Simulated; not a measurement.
# NdB6, r2SCAN: a self-consistent calculation at fixed positions

Program: an electronic-structure code (development build), plane waves with its own PAW datasets. The cell matches entry 2311004 of the Crystallography Open Database, at 1.036 times its volume per atom.

## Input

Lengths are in Å, energies in eV and positions fractional. Keys for the starting density, mixing and convergence are left out.

```yaml
crystal:
  lattice:
    - [4.1767552, 0.0, 0.0]
    - [0.0, 4.1767552, 0.0]
    - [0.0, 0.0, 4.1767552]
  atoms:
    - { symbol: Nd, position: [0.0, 0.0, 0.0], spin: 3.0 }
    - { symbol: B, position: [0.207, 0.5, 0.5], spin: 0.0 }
    - { symbol: B, position: [0.5, 0.207, 0.5], spin: 0.0 }
    - { symbol: B, position: [0.793, 0.5, 0.5], spin: 0.0 }
    - { symbol: B, position: [0.5, 0.793, 0.5], spin: 0.0 }
    - { symbol: B, position: [0.5, 0.5, 0.207], spin: 0.0 }
    - { symbol: B, position: [0.5, 0.5, 0.793], spin: 0.0 }
kpoints:
  mp_grid: { grid: [4, 4, 4], shift: [0.5, 0.5, 0.5] }
magnetization:
  spin_polarized: true
scf:
  occupations: { method: methfessel_paxton, width: 0.0591 }
hamiltonian:
  pseudopotentials: { kind: paw }
  xc: r2scan
basis:
  ecutwfc: 500
```

## Result

- Free energy: -8288.6911 eV per cell, -1184.0987 eV per atom (its zero depends on the PAW datasets)
- Energy extrapolated to zero smearing: -8288.6910 eV per cell
- Valence electrons: 32
- k-points at the start of the run: 32 (the crystal's symmetry wasn't imposed)
- Spin: collinear
- Total spin moment of the cell: about 3.2 μB

Electrons near each atom are the smooth valence density's integral over a sphere (radii in Å: Nd 1.40, B 1.15). The spheres may overlap, only waves up to 11 Å⁻¹ are summed, and the values aren't ionic charges. The spin moments are the program's own, from other spheres that don't overlap.

| Atom | Electrons | Spin moment, μB |
|---|---|---|
| Nd 1 | 11.46 | 3.29 |
| B 2 | 3.61 | -0.01 |
| B 3 | 3.61 | -0.01 |
| B 4 | 3.61 | -0.01 |
| B 5 | 3.61 | -0.01 |
| B 6 | 3.61 | -0.01 |
| B 7 | 3.61 | -0.01 |

Long-wave Fourier components of the smooth valence density, as its integral over the cell times exp(-iG·r), in electrons:

| h k l | d, Å | Re | Im |
|---|---|---|---|
| 0 0 1 | 4.177 | 1.93 | 0.00 |
| 0 1 0 | 4.177 | 1.93 | 0.00 |
| 1 0 0 | 4.177 | 1.94 | 0.00 |
| 0 1 1 | 2.953 | 7.72 | 0.00 |
| 0 1 -1 | 2.953 | 7.72 | 0.00 |
| 1 0 1 | 2.953 | 7.72 | 0.00 |
| 1 0 -1 | 2.953 | 7.72 | 0.00 |
| 1 1 0 | 2.953 | 7.72 | 0.00 |
| 1 -1 0 | 2.953 | 7.72 | 0.00 |
| 1 1 1 | 2.412 | 6.36 | 0.00 |
| 1 1 -1 | 2.412 | 6.37 | 0.00 |
| 1 -1 1 | 2.412 | 6.37 | 0.00 |
| 1 -1 -1 | 2.412 | 6.37 | 0.00 |
| 0 0 2 | 2.088 | 5.01 | 0.00 |

This state isn't known to be the ground state. An open f shell has many self-consistent states, and a run often ends in a higher one.
